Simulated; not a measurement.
# Se8Os4, PBEsol with spin-orbit coupling: a self-consistent calculation at fixed positions

Program: an electronic-structure code (development build), plane waves with its own PAW datasets. The cell is a known structure type with other elements put in, at an estimated volume. It was generated, and needn't be a real material.

## Input

Lengths are in Å, energies in eV and positions fractional. Keys for the starting density, mixing and convergence are left out.

```yaml
crystal:
  lattice:
    - [5.993369, 0.0, 0.0]
    - [0.0, 5.993369, 0.0]
    - [0.0, 0.0, 5.993369]
  atoms:
    - { symbol: Se, position: [0.38, 0.38, 0.38] }
    - { symbol: Se, position: [0.12, 0.62, 0.88] }
    - { symbol: Se, position: [0.88, 0.12, 0.62] }
    - { symbol: Se, position: [0.62, 0.88, 0.12] }
    - { symbol: Se, position: [0.62, 0.62, 0.62] }
    - { symbol: Se, position: [0.88, 0.38, 0.12] }
    - { symbol: Se, position: [0.12, 0.88, 0.38] }
    - { symbol: Se, position: [0.38, 0.12, 0.88] }
    - { symbol: Os, position: [0.0, 0.0, 0.0] }
    - { symbol: Os, position: [0.5, 0.0, 0.5] }
    - { symbol: Os, position: [0.5, 0.5, 0.0] }
    - { symbol: Os, position: [0.0, 0.5, 0.5] }
kpoints:
  mp_grid: { grid: [3, 3, 3], shift: [0.0, 0.0, 0.0] }
magnetization:
  noncollinear: true
  spin_orbit: true
scf:
  occupations: { method: fermi_dirac, width: 0.0123 }
hamiltonian:
  pseudopotentials: { kind: paw_fr }
  xc: pbesol
basis:
  ecutwfc: 420
```

## Result

- Free energy: -88516.6997 eV per cell, -7376.3916 eV per atom (its zero depends on the PAW datasets)
- Energy extrapolated to zero smearing: -88516.6984 eV per cell
- Valence electrons: 192
- k-points at the start of the run: 4
- Spin: spinor wavefunctions, with every site's spin moment under 0.01 μB

Electrons near each atom are the smooth valence density's integral over a sphere (radii in Å: Se 1.40, Os 1.40). The spheres may overlap, only waves up to 11 Å⁻¹ are summed, and the values aren't ionic charges.

| Atom | Electrons |
|---|---|
| Se 1 | 15.31 |
| Se 2 | 15.31 |
| Se 3 | 15.31 |
| Se 4 | 15.31 |
| Se 5 | 15.31 |
| Se 6 | 15.31 |
| Se 7 | 15.31 |
| Se 8 | 15.31 |
| Os 9 | 15.06 |
| Os 10 | 15.06 |
| Os 11 | 15.06 |
| Os 12 | 15.06 |

Long-wave Fourier components of the smooth valence density, as the integral over the cell of the density times exp(-iG·r), in electrons:

| h k l | d, Å | Re | Im |
|---|---|---|---|
| 1 1 1 | 3.460 | 5.07 | 0.00 |
| 1 1 -1 | 3.460 | 5.07 | 0.00 |
| 1 -1 1 | 3.460 | 5.07 | 0.00 |
| 1 -1 -1 | 3.460 | 5.07 | 0.00 |
| 0 0 2 | 2.997 | 41.8 | 0.00 |
| 0 2 0 | 2.997 | 41.8 | 0.00 |
| 2 0 0 | 2.997 | 41.8 | 0.00 |
| 0 2 1 | 2.680 | 54.6 | 0.00 |
| 0 2 -1 | 2.680 | -54.6 | 0.00 |
| 1 0 2 | 2.680 | 54.6 | 0.00 |
| 1 0 -2 | 2.680 | -54.6 | 0.00 |
| 2 1 0 | 2.680 | 54.6 | 0.00 |
| 2 -1 0 | 2.680 | -54.6 | 0.00 |
| 1 1 2 | 2.447 | -37.2 | 0.00 |

This state isn't known to be the ground state.
